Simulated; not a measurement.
# Cr2Si4, PBE +U with spin-orbit coupling: a self-consistent calculation at fixed positions

Program: an electronic-structure code (development build), plane waves with its own PAW datasets. The cell is a known structure type with other elements put in, at an estimated volume. It was generated, and needn't be a real material.

## Input

Lengths are in Å, energies in eV and positions fractional. Keys for the starting density, mixing and convergence are left out.

```yaml
crystal:
  lattice:
    - [5.48103614, 0.0, 0.0]
    - [0.0, 2.74051807, 0.0]
    - [0.0, 0.0, 5.23162375]
  atoms:
    - { symbol: Cr, position: [0.25, 0.5, 0.0], spin: 3, spin_axis: [0.0, 0.0, 1.0] }
    - { symbol: Cr, position: [0.75, 0.5, 0.0], spin: -3, spin_axis: [0.0, 0.0, 1.0] }
    - { symbol: Si, position: [0.0, 0.0, 0.2713] }
    - { symbol: Si, position: [0.5, 0.0, 0.2713] }
    - { symbol: Si, position: [0.0, 0.0, 0.7287] }
    - { symbol: Si, position: [0.5, 0.0, 0.7287] }
kpoints:
  mp_grid: { grid: [4, 7, 4], shift: [0.5, 0.5, 0.0] }
magnetization:
  noncollinear: true
  spin_orbit: true
scf:
  occupations: { method: fermi_dirac, width: 0.0123 }
hamiltonian:
  pseudopotentials: { kind: paw_fr }
  xc: pbe
  hubbard:
    projectors: all-electron-ortho-atomic
    sites: [{ species: Cr, l: d, u_eff: 6.62 }]
basis:
  ecutwfc: 420
```

## Result

- Free energy: -9288.1586 eV per cell, -1548.0264 eV per atom (its zero depends on the PAW datasets)
- Energy extrapolated to zero smearing: -9288.1583 eV per cell
- Valence electrons: 44
- k-points at the start of the run: 112 (the crystal's symmetry wasn't imposed)
- Spin: spinor wavefunctions
- Total spin moment of the cell: about (0.0, -0.5, 5.7) μB

Electrons near each atom are the smooth valence density's integral over a sphere (radii in Å: Cr 1.40, Si 1.40). The spheres may overlap, only waves up to 11 Å⁻¹ are summed, and the values aren't ionic charges. The spin moments are the program's own, under a smooth weight round each atom that overlaps its neighbours', so an atom can show some of a neighbour's spin and they needn't add up to the total.

| Atom | Electrons | Spin moment (x, y, z), μB |
|---|---|---|
| Cr 1 | 14.26 | 0.00, -1.44, 2.69 |
| Cr 2 | 14.26 | 0.00, 0.95, 2.90 |
| Si 3 | 3.81 | 0.00, 0.00, -0.03 |
| Si 4 | 3.81 | 0.00, 0.00, -0.03 |
| Si 5 | 3.81 | 0.00, 0.00, -0.03 |
| Si 6 | 3.81 | 0.00, 0.00, -0.03 |

Eigenvalues of the Hubbard occupation matrices (spin and orbital together):

- Cr 1 3d: 0.08 0.14 0.18 0.20 0.20 0.86 0.86 0.89 0.93 0.95
- Cr 2 3d: 0.08 0.14 0.18 0.20 0.20 0.86 0.86 0.89 0.93 0.95

Long-wave Fourier components of the smooth valence density, as the integral over the cell of the density times exp(-iG·r), in electrons:

| h k l | d, Å | Re | Im |
|---|---|---|---|
| 0 0 1 | 5.232 | 22.8 | 0.00 |
| 0 1 0 | 2.740 | -14.6 | 0.00 |
| 2 0 0 | 2.740 | -14.5 | 0.00 |
| 0 0 2 | 2.616 | 14.6 | 0.00 |
| 0 1 1 | 2.428 | -16.4 | 0.00 |
| 0 1 -1 | 2.428 | -16.4 | 0.00 |
| 2 0 1 | 2.428 | -16.4 | 0.00 |
| 2 0 -1 | 2.428 | -16.4 | 0.00 |
| 2 1 0 | 1.938 | 12.8 | 0.00 |
| 2 -1 0 | 1.938 | 12.8 | 0.00 |
| 0 1 2 | 1.892 | -12.2 | 0.00 |
| 0 1 -2 | 1.892 | -12.2 | 0.00 |
| 2 0 2 | 1.892 | -12.2 | 0.00 |
| 2 0 -2 | 1.892 | -12.2 | 0.00 |

This state isn't known to be the ground state.
